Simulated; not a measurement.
# LaFeGe2Si, PBEsol with spin-orbit coupling: a self-consistent calculation at fixed positions

Program: an electronic-structure code (development build), plane waves with its own PAW datasets. The cell is a crystal's, with a point defect. It was generated, and needn't be a real material.

## Input

Lengths are in Å, energies in eV and positions fractional. Keys for the starting density, mixing and convergence are left out.

```yaml
crystal:
  lattice:
    - [0.00039, 4.452083, 0.000569]
    - [4.449485, 0.00039, -0.001315]
    - [2.22644, 2.225587, -5.08647]
  atoms:
    - { symbol: La, position: [0.989658, 0.915309, 0.033379] }
    - { symbol: Fe, position: [0.691969, 0.636167, 0.702724], spin: 4, spin_axis: [9.0e-05, 1.0, 0.00013] }
    - { symbol: Ge, position: [0.460839, 0.451599, 0.126537] }
    - { symbol: Si, position: [0.805743, 0.313986, 0.465478] }
    - { symbol: Ge, position: [0.309249, 0.717382, 0.517591] }
kpoints:
  mp_grid: { grid: [5, 5, 4], shift: [0.0, 0.0, 0.0] }
magnetization:
  noncollinear: true
  spin_orbit: true
scf:
  occupations: { method: fermi_dirac }
hamiltonian:
  pseudopotentials: { kind: paw_fr }
  xc: pbesol
basis:
  ecutwfc: 420
```

## Result

- Free energy: -19745.8581 eV per cell, -3949.1716 eV per atom (its zero depends on the PAW datasets)
- Energy extrapolated to zero smearing: -19745.8087 eV per cell
- Valence electrons: 59
- k-points at the start of the run: 100
- Spin: spinor wavefunctions, with every site's spin moment under 0.01 μB

Electrons near each atom are the smooth valence density's integral over a sphere (radii in Å: La 1.40, Fe 1.40, Ge 1.40, Si 1.40). The spheres may overlap, only waves up to 11 Å⁻¹ are summed, and the values aren't ionic charges.

| Atom | Electrons |
|---|---|
| La 1 | 8.24 |
| Fe 2 | 16.07 |
| Ge 3 | 13.17 |
| Si 4 | 3.23 |
| Ge 5 | 12.95 |

Long-wave Fourier components of the smooth valence density, as its integral over the cell times exp(-iG·r), in electrons:

| h k l | d, Å | Re | Im |
|---|---|---|---|
| 0 0 1 | 5.086 | -2.88 | 4.15 |
| 1 0 0 | 4.079 | -12.9 | 1.59 |
| 1 0 1 | 4.078 | -9.11 | 4.71 |
| 0 1 1 | 4.077 | -9.72 | -13.2 |
| 0 1 0 | 4.076 | -17.3 | 19.0 |
| 1 1 1 | 3.147 | 14.6 | 0.37 |
| 1 -1 0 | 3.147 | 15.3 | -1.25 |
| 1 0 -1 | 2.698 | 11.1 | 1.96 |
| 0 1 2 | 2.698 | 11.2 | 14.6 |
| 1 0 2 | 2.697 | 4.64 | -5.26 |
| 0 1 -1 | 2.696 | 11.2 | -9.58 |
| 1 -1 -1 | 2.677 | 12.1 | -7.39 |
| 1 1 2 | 2.677 | 15.6 | -0.27 |
| 1 1 0 | 2.676 | 14.6 | -4.92 |

This state isn't known to be the ground state.
